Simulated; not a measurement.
# Cr10B6, a composed functional: a self-consistent calculation at fixed positions

Program: an electronic-structure code (development build), plane waves with its own PAW datasets. The cell is strained, with displaced atoms. It was generated, and needn't be a real material.

## Input

Lengths are in Å, energies in eV and positions fractional. Keys for the starting density, mixing and convergence are left out.

```yaml
crystal:
  lattice:
    - [-0.072772, 5.645509, 0.004243]
    - [5.491582, -0.072772, 0.00487]
    - [2.70466, 2.782234, -5.527557]
  atoms:
    - { symbol: Cr, position: [0.833102, 0.290748, 0.670092] }
    - { symbol: Cr, position: [0.335625, 0.500686, 0.646645] }
    - { symbol: Cr, position: [0.459195, 0.000604, 0.676663] }
    - { symbol: Cr, position: [0.013756, 0.83737, 0.665748] }
    - { symbol: Cr, position: [0.654683, 0.504109, 0.314275] }
    - { symbol: Cr, position: [0.202836, 0.738691, 0.265765] }
    - { symbol: Cr, position: [0.991797, 0.17181, 0.320814] }
    - { symbol: Cr, position: [0.516924, 0.052664, 0.264535] }
    - { symbol: Cr, position: [0.026886, 0.030807, 0.976326] }
    - { symbol: Cr, position: [0.480648, 0.447509, 0.020094] }
    - { symbol: B, position: [0.246986, 0.253116, 0.505293] }
    - { symbol: B, position: [0.740088, 0.7957, 0.483036] }
    - { symbol: B, position: [0.068044, 0.643984, 0.0157] }
    - { symbol: B, position: [0.582903, 0.86733, 0.019845] }
    - { symbol: B, position: [0.863826, 0.394744, 0.013867] }
    - { symbol: B, position: [0.415656, 0.094967, 0.01268] }
kpoints:
  mp_grid: { grid: [4, 4, 3], shift: [0.0, 0.0, 0.5] }
magnetization:
  spin_polarized: false
scf:
  occupations: { method: methfessel_paxton, width: 0.0134 }
  lower_state_search: "off"
hamiltonian:
  pseudopotentials: { kind: paw }
  xc: { exchange: { b88: 0.14, slater: 0.86 }, correlation: lda }
basis:
  ecutwfc: 420
```

## Result

- Free energy: -34256.5660 eV per cell, -2141.0354 eV per atom (its zero depends on the PAW datasets)
- Energy extrapolated to zero smearing: -34256.5659 eV per cell
- Valence electrons: 158
- k-points at the start of the run: 26
- Spin: not polarised

Electrons near each atom are the smooth valence density's integral over a sphere (radii in Å: Cr 1.40, B 1.15). The spheres may overlap, only waves up to 11 Å⁻¹ are summed, and the values aren't ionic charges.

| Atom | Electrons |
|---|---|
| Cr 1 | 13.54 |
| Cr 2 | 13.72 |
| Cr 3 | 13.70 |
| Cr 4 | 13.64 |
| Cr 5 | 13.88 |
| Cr 6 | 13.99 |
| Cr 7 | 13.81 |
| Cr 8 | 14.21 |
| Cr 9 | 13.80 |
| Cr 10 | 13.89 |
| B 11 | 3.02 |
| B 12 | 2.75 |
| B 13 | 2.98 |
| B 14 | 3.22 |
| B 15 | 3.02 |
| B 16 | 3.62 |

Long-wave Fourier components of the smooth valence density, as its integral over the cell times exp(-iG·r), in electrons:

| h k l | d, Å | Re | Im |
|---|---|---|---|
| 0 0 1 | 5.532 | -8.38 | -5.56 |
| 1 0 0 | 5.031 | -3.63 | -6.39 |
| 1 0 1 | 5.025 | 0.56 | 4.73 |
| 0 1 0 | 4.921 | 8.61 | -9.02 |
| 0 1 1 | 4.915 | 1.97 | 1.21 |
| 1 -1 0 | 3.988 | -0.48 | -6.68 |
| 1 1 1 | 3.885 | -4.36 | -0.97 |
| 1 -1 1 | 3.235 | 10.6 | -2.95 |
| 1 -1 -1 | 3.235 | 16.8 | -6.05 |
| 1 1 0 | 3.183 | 30.6 | -1.29 |
| 1 1 2 | 3.176 | 21.8 | 3.97 |
| 1 0 -1 | 3.090 | -3.92 | -8.29 |
| 1 0 2 | 3.085 | -4.70 | 7.04 |
| 0 1 -1 | 3.064 | 1.05 | -3.07 |

This state isn't known to be the ground state.
